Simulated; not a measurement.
# F6NaAuRb2, a composed functional: a self-consistent calculation at fixed positions

Program: an electronic-structure code (development build), plane waves with its own PAW datasets. The cell is a known structure type with other elements put in, then strained and with its atoms displaced. It was generated, and needn't be a real material.

## Input

Lengths are in Å, energies in eV and positions fractional. Keys for the starting density, mixing and convergence are left out.

```yaml
crystal:
  lattice:
    - [0.069897, 4.383149, 4.54806]
    - [4.429843, 0.083329, 4.534628]
    - [4.436307, 4.37618, 0.076865]
  atoms:
    - { symbol: F, position: [0.740746, 0.239546, 0.247382] }
    - { symbol: F, position: [0.214611, 0.794404, 0.242322] }
    - { symbol: F, position: [0.275612, 0.760694, 0.743148] }
    - { symbol: F, position: [0.755971, 0.215666, 0.74791] }
    - { symbol: F, position: [0.235024, 0.221267, 0.738453] }
    - { symbol: F, position: [0.749731, 0.789227, 0.265018] }
    - { symbol: Na, position: [0.512232, 0.449594, 0.542793] }
    - { symbol: Au, position: [0.009277, 0.983899, 0.019876] }
    - { symbol: Rb, position: [0.224652, 0.283185, 0.229405] }
    - { symbol: Rb, position: [0.753385, 0.772803, 0.757066] }
kpoints:
  mp_grid: { grid: [4, 4, 4], shift: [0.5, 0.0, 0.0] }
magnetization:
  spin_polarized: false
scf:
  occupations: { method: fermi_dirac }
  lower_state_search: "off"
hamiltonian:
  pseudopotentials: { kind: paw }
  xc: { exchange: r2scan, correlation: pbe }
basis:
  ecutwfc: 500
```

## Result

- Free energy: -26068.2199 eV per cell, -2606.8220 eV per atom (its zero depends on the PAW datasets)
- Energy extrapolated to zero smearing: -26068.1174 eV per cell
- Valence electrons: 88
- k-points at the start of the run: 32
- Spin: not polarised

Electrons near each atom are the smooth valence density's integral over a sphere (radii in Å: F 0.96, Na 1.40, Au 1.40, Rb 1.40). The spheres may overlap, only waves up to 11 Å⁻¹ are summed, and the values aren't ionic charges.

| Atom | Electrons |
|---|---|
| F 1 | 6.73 |
| F 2 | 6.78 |
| F 3 | 6.71 |
| F 4 | 6.72 |
| F 5 | 6.72 |
| F 6 | 6.71 |
| Na 7 | 8.56 |
| Au 8 | 17.95 |
| Rb 9 | 7.46 |
| Rb 10 | 7.47 |

Long-wave Fourier components of the smooth valence density, as its integral over the cell times exp(-iG·r), in electrons:

| h k l | d, Å | Re | Im |
|---|---|---|---|
| 1 1 1 | 5.183 | 11.1 | -0.98 |
| 1 0 0 | 5.074 | 9.72 | 0.12 |
| 0 0 1 | 5.065 | 7.94 | 0.32 |
| 0 1 0 | 5.052 | 14.5 | -1.05 |
| 1 1 0 | 4.502 | 23.0 | 3.67 |
| 0 1 1 | 4.397 | 22.0 | 0.72 |
| 1 0 1 | 4.337 | 22.6 | -7.86 |
| 1 2 1 | 3.168 | 17.0 | 1.27 |
| 2 1 1 | 3.155 | 16.7 | -5.81 |
| 1 0 -1 | 3.124 | 16.0 | 3.26 |
| 1 1 2 | 3.115 | 14.5 | -6.16 |
| 0 1 -1 | 3.092 | 14.9 | 5.13 |
| 1 -1 0 | 3.062 | 15.5 | -2.22 |
| 2 2 1 | 2.730 | 1.06 | -2.67 |

This state isn't known to be the ground state.
